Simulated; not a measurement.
# Bi2Cd2I2Se4, a composed functional: a self-consistent calculation at fixed positions

Program: an electronic-structure code (development build), plane waves with its own PAW datasets. The cell matches entry 4001496 of the Crystallography Open Database, at 1.036 times its volume per atom.

## Input

Lengths are in Å, energies in eV and positions fractional. Keys for the starting density, mixing and convergence are left out.

```yaml
crystal:
  lattice:
    - [0.0, 4.241067, 0.0]
    - [6.909439, -2.120534, 0.0]
    - [0.158382, 0.0, -10.311094]
  atoms:
    - { symbol: Bi, position: [0.28679, 0.57358, 0.31286] }
    - { symbol: Bi, position: [0.71321, 0.42642, 0.68714] }
    - { symbol: Cd, position: [0.0, 0.0, 0.5] }
    - { symbol: Cd, position: [0.0, 0.0, 0.0] }
    - { symbol: I, position: [0.36088, 0.72176, 0.9234] }
    - { symbol: I, position: [0.63912, 0.27824, 0.0766] }
    - { symbol: Se, position: [0.92128, 0.84256, 0.25835] }
    - { symbol: Se, position: [0.07872, 0.15744, 0.74165] }
    - { symbol: Se, position: [0.35803, 0.71606, 0.55798] }
    - { symbol: Se, position: [0.64197, 0.28394, 0.44202] }
kpoints:
  mp_grid: { grid: [3, 2, 1], shift: [0, 0, 0] }
magnetization:
  spin_polarized: false
scf:
  occupations: { method: gaussian, width: 0.1952 }
hamiltonian:
  pseudopotentials: { kind: paw }
  xc:
    exchange: pbe
    correlation: pbe
    exx: { coeff: 0.138, omega: 0.24 }
basis:
  ecutwfc: 420
```

## Result

The hybrid ran on the mesh above. Its free energy and density were then corrected to a 5×3×2 mesh, by adding the change that a PBE run showed between the two meshes.

- Free energy: -78225.4685 eV per cell, -7822.5469 eV per atom (its zero depends on the PAW datasets)
- Valence electrons: 168
- k-points at the start of the run: 4
- Spin: not polarised

Electrons near each atom are the smooth valence density's integral over a sphere (radii in Å: Bi 1.40, Cd 1.40, I 1.40, Se 1.40). The spheres may overlap, only waves up to 11 Å⁻¹ are summed, and the values aren't ionic charges.

| Atom | Electrons |
|---|---|
| Bi 1 | 12.62 |
| Bi 2 | 12.62 |
| Cd 3 | 18.58 |
| Cd 4 | 18.55 |
| I 5 | 15.10 |
| I 6 | 15.10 |
| Se 7 | 14.97 |
| Se 8 | 14.97 |
| Se 9 | 14.96 |
| Se 10 | 14.96 |

Long-wave Fourier components of the smooth valence density, as its integral over the cell times exp(-iG·r), in electrons:

| h k l | d, Å | Re | Im |
|---|---|---|---|
| 0 0 1 | 10.311 | -12.5 | 0.00 |
| 0 1 0 | 6.909 | 18.0 | 0.00 |
| 0 1 1 | 5.781 | 19.2 | 0.00 |
| 0 1 -1 | 5.699 | -1.97 | 0.00 |
| 0 0 2 | 5.155 | 27.1 | 0.00 |
| 0 1 2 | 4.163 | 11.4 | 0.00 |
| 0 1 -2 | 4.102 | 36.2 | 0.00 |
| 1 -1 0 | 4.054 | 17.2 | 0.00 |
| 1 0 0 | 4.054 | 17.2 | 0.00 |
| 1 0 1 | 3.779 | 11.3 | 0.00 |
| 1 -1 -1 | 3.779 | 11.3 | 0.00 |
| 1 -1 1 | 3.767 | -8.55 | 0.00 |
| 1 0 -1 | 3.767 | -8.55 | 0.00 |
| 0 2 0 | 3.454 | -12.2 | 0.00 |

This state isn't known to be the ground state.
